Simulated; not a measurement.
# Sb4La2Au2, r2SCAN: a self-consistent calculation at fixed positions

Program: an electronic-structure code (development build), plane waves with its own PAW datasets. The cell is a known structure type with other elements put in, then strained and with its atoms displaced. It was generated, and needn't be a real material.

## Input

Lengths are in Å, energies in eV and positions fractional. Keys for the starting density, mixing and convergence are left out.

```yaml
crystal:
  lattice:
    - [4.550109, -0.026986, -0.039705]
    - [-0.026986, 4.631088, -0.035937]
    - [-0.085336, -0.077238, 9.902159]
  atoms:
    - { symbol: Sb, position: [0.311958, 0.252507, 0.779772] }
    - { symbol: Sb, position: [0.654297, 0.785123, 0.135374] }
    - { symbol: La, position: [0.713414, 0.779518, 0.764087] }
    - { symbol: La, position: [0.265116, 0.2096, 0.212527] }
    - { symbol: Sb, position: [0.77345, 0.229631, 0.494253] }
    - { symbol: Sb, position: [0.214563, 0.739, 0.477246] }
    - { symbol: Au, position: [0.689452, 0.202083, 0.988964] }
    - { symbol: Au, position: [0.14521, 0.750086, 0.97542] }
kpoints:
  mp_grid: { grid: [4, 4, 2], shift: [0.5, 0.0, 0.0] }
magnetization:
  spin_polarized: false
scf:
  occupations: { method: gaussian, width: 0.2315 }
  lower_state_search: "off"
hamiltonian:
  pseudopotentials: { kind: paw }
  xc: r2scan
basis:
  ecutwfc: 500
```

## Result

- Free energy: -64856.8190 eV per cell, -8107.1024 eV per atom (its zero depends on the PAW datasets)
- Energy extrapolated to zero smearing: -64856.7857 eV per cell
- Valence electrons: 120
- k-points at the start of the run: 16
- Spin: not polarised

Electrons near each atom are the smooth valence density's integral over a sphere (radii in Å: Sb 1.40, La 1.40, Au 1.40). The spheres may overlap, only waves up to 11 Å⁻¹ are summed, and the values aren't ionic charges.

| Atom | Electrons |
|---|---|
| Sb 1 | 13.25 |
| Sb 2 | 13.44 |
| La 3 | 8.33 |
| La 4 | 8.27 |
| Sb 5 | 13.03 |
| Sb 6 | 13.03 |
| Au 7 | 18.15 |
| Au 8 | 17.99 |

Long-wave Fourier components of the smooth valence density, as its integral over the cell times exp(-iG·r), in electrons:

| h k l | d, Å | Re | Im |
|---|---|---|---|
| 0 0 1 | 9.900 | 22.9 | 5.04 |
| 0 0 2 | 4.950 | 27.7 | 1.73 |
| 0 1 0 | 4.630 | 10.7 | 0.64 |
| 1 0 0 | 4.549 | -5.29 | 0.94 |
| 0 1 -1 | 4.220 | -1.34 | 6.85 |
| 0 1 1 | 4.169 | 12.9 | 2.76 |
| 1 0 -1 | 4.162 | -10.6 | 4.71 |
| 1 0 1 | 4.107 | -0.96 | 5.39 |
| 0 1 -2 | 3.408 | -3.49 | 9.26 |
| 1 0 -2 | 3.379 | 0.32 | 2.94 |
| 0 1 2 | 3.355 | 8.03 | 4.89 |
| 1 0 2 | 3.321 | 23.4 | 16.0 |
| 0 0 3 | 3.300 | -11.7 | -11.2 |
| 1 -1 0 | 3.265 | -17.5 | -3.81 |

This state isn't known to be the ground state.
